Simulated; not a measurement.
# Sc5Bi4Si6, r2SCAN: a self-consistent calculation at fixed positions

Program: an electronic-structure code (development build), plane waves with its own PAW datasets. The cell is a known structure type with other elements put in, at an estimated volume. It was generated, and needn't be a real material.

## Input

Lengths are in Å, energies in eV and positions fractional. Keys for the starting density, mixing and convergence are left out.

```yaml
crystal:
  lattice:
    - [-2.143091, 5.098, 7.091543]
    - [4.286183, 0.0, 0.0]
    - [2.143091, 5.098, -7.091543]
  atoms:
    - { symbol: Sc, position: [0.0, 0.0, 0.0] }
    - { symbol: Sc, position: [0.27248, 0.27248, 0.72752] }
    - { symbol: Sc, position: [0.72752, 0.72752, 0.27248] }
    - { symbol: Sc, position: [0.6719, 0.5, 0.6719] }
    - { symbol: Sc, position: [0.3281, 0.5, 0.3281] }
    - { symbol: Bi, position: [0.43572, 0.16844, 0.09884] }
    - { symbol: Bi, position: [0.90116, 0.16844, 0.56428] }
    - { symbol: Bi, position: [0.56428, 0.83156, 0.90116] }
    - { symbol: Bi, position: [0.09884, 0.83156, 0.43572] }
    - { symbol: Si, position: [0.72997, 0.35364, 0.02269] }
    - { symbol: Si, position: [0.97731, 0.35364, 0.27003] }
    - { symbol: Si, position: [0.27003, 0.64636, 0.97731] }
    - { symbol: Si, position: [0.02269, 0.64636, 0.72997] }
    - { symbol: Si, position: [0.41114, 0.91114, 0.58886] }
    - { symbol: Si, position: [0.58886, 0.08886, 0.41114] }
kpoints:
  mp_grid: { grid: [2, 5, 2], shift: [0.5, 0.0, 0.5] }
magnetization:
  spin_polarized: false
scf:
  occupations: { method: fermi_dirac }
  lower_state_search: "off"
hamiltonian:
  pseudopotentials: { kind: paw }
  xc: r2scan
basis:
  ecutwfc: 500
```

## Result

- Free energy: -64179.2959 eV per cell, -4278.6197 eV per atom (its zero depends on the PAW datasets)
- Energy extrapolated to zero smearing: -64179.1511 eV per cell
- Valence electrons: 139
- k-points at the start of the run: 8
- Spin: not polarised

Electrons near each atom are the smooth valence density's integral over a sphere (radii in Å: Sc 1.40, Bi 1.40, Si 1.40). The spheres may overlap, only waves up to 11 Å⁻¹ are summed, and the values aren't ionic charges.

| Atom | Electrons |
|---|---|
| Sc 1 | 9.23 |
| Sc 2 | 9.51 |
| Sc 3 | 9.51 |
| Sc 4 | 9.42 |
| Sc 5 | 9.42 |
| Bi 6 | 13.14 |
| Bi 7 | 13.14 |
| Bi 8 | 13.14 |
| Bi 9 | 13.14 |
| Si 10 | 3.43 |
| Si 11 | 3.43 |
| Si 12 | 3.43 |
| Si 13 | 3.43 |
| Si 14 | 3.47 |
| Si 15 | 3.47 |

Long-wave Fourier components of the smooth valence density, as its integral over the cell times exp(-iG·r), in electrons:

| h k l | d, Å | Re | Im |
|---|---|---|---|
| 0 0 1 | 8.279 | -5.02 | 0.00 |
| 1 0 0 | 8.279 | -5.02 | 0.00 |
| 1 0 -1 | 7.091 | -17.4 | 0.00 |
| 1 0 1 | 5.098 | -23.7 | 0.00 |
| 1 0 -2 | 4.289 | 6.33 | 0.00 |
| 2 0 -1 | 4.289 | 6.33 | 0.00 |
| 0 0 2 | 4.139 | 6.72 | 0.00 |
| 2 0 0 | 4.139 | 6.72 | 0.00 |
| 1 -1 -1 | 4.103 | 8.58 | 0.00 |
| 0 1 0 | 4.103 | 8.57 | 0.00 |
| 0 1 1 | 3.951 | 16.4 | 0.00 |
| 1 -1 0 | 3.951 | 16.4 | 0.00 |
| 2 0 -2 | 3.546 | 8.84 | 0.00 |
| 0 1 -1 | 3.452 | 1.84 | 0.00 |

This state isn't known to be the ground state.
